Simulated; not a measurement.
# Lu5As4, PBE: a self-consistent calculation at fixed positions

Program: an electronic-structure code (development build), plane waves with its own PAW datasets. The cell is a known structure type with other elements put in, at an estimated volume. It was generated, and needn't be a real material.

## Input

Lengths are in Å, energies in eV and positions fractional. Keys for the starting density, mixing and convergence are left out.

```yaml
crystal:
  lattice:
    - [0.0, 0.0, 3.731638]
    - [5.330174, -5.330174, 1.865819]
    - [5.330174, 5.330174, -1.865819]
  atoms:
    - { symbol: Lu, position: [0.0, 0.0, 0.0] }
    - { symbol: As, position: [0.284, 0.7678, 0.3358] }
    - { symbol: As, position: [0.0518, 0.6642, 0.7678] }
    - { symbol: As, position: [0.716, 0.2322, 0.6642] }
    - { symbol: As, position: [0.9482, 0.3358, 0.2322] }
    - { symbol: Lu, position: [0.3682, 0.9368, 0.6732] }
    - { symbol: Lu, position: [0.305, 0.3268, 0.9368] }
    - { symbol: Lu, position: [0.6318, 0.0632, 0.3268] }
    - { symbol: Lu, position: [0.695, 0.6732, 0.0632] }
kpoints:
  mp_grid: { grid: [5, 3, 3], shift: [0.0, 0.0, 0.0] }
magnetization:
  spin_polarized: false
scf:
  occupations: { method: gaussian, width: 0.0192 }
  lower_state_search: "off"
hamiltonian:
  pseudopotentials: { kind: paw }
  xc: pbe
basis:
  ecutwfc: 420
```

## Result

- Free energy: -93093.2631 eV per cell, -10343.6959 eV per atom (its zero depends on the PAW datasets)
- Energy extrapolated to zero smearing: -93093.2621 eV per cell
- Valence electrons: 185
- k-points at the start of the run: 23
- Spin: not polarised

Electrons near each atom are the smooth valence density's integral over a sphere (radii in Å: Lu 1.40, As 1.40). The spheres may overlap, only waves up to 11 Å⁻¹ are summed, and the values aren't ionic charges.

| Atom | Electrons |
|---|---|
| Lu 1 | 23.09 |
| As 2 | 14.13 |
| As 3 | 14.13 |
| As 4 | 14.13 |
| As 5 | 14.13 |
| Lu 6 | 22.98 |
| Lu 7 | 22.98 |
| Lu 8 | 22.98 |
| Lu 9 | 22.98 |

Long-wave Fourier components of the smooth valence density, as its integral over the cell times exp(-iG·r), in electrons:

| h k l | d, Å | Re | Im |
|---|---|---|---|
| 0 0 1 | 7.538 | 33.2 | 0.00 |
| 0 1 0 | 7.538 | 33.2 | 0.00 |
| 0 1 1 | 5.330 | -18.2 | 0.00 |
| 0 1 -1 | 5.330 | -18.2 | 0.00 |
| 0 0 2 | 3.769 | -8.94 | 0.00 |
| 0 2 0 | 3.769 | -8.94 | 0.00 |
| 1 0 0 | 3.522 | -3.04 | 0.00 |
| 1 0 -1 | 3.522 | -3.04 | 0.00 |
| 1 1 0 | 3.522 | -3.04 | 0.00 |
| 1 1 -1 | 3.522 | -3.04 | 0.00 |
| 0 1 2 | 3.371 | 8.33 | 0.00 |
| 0 1 -2 | 3.371 | -14.6 | 0.00 |
| 0 2 1 | 3.371 | -14.6 | 0.00 |
| 0 2 -1 | 3.371 | 8.33 | 0.00 |

This state isn't known to be the ground state.
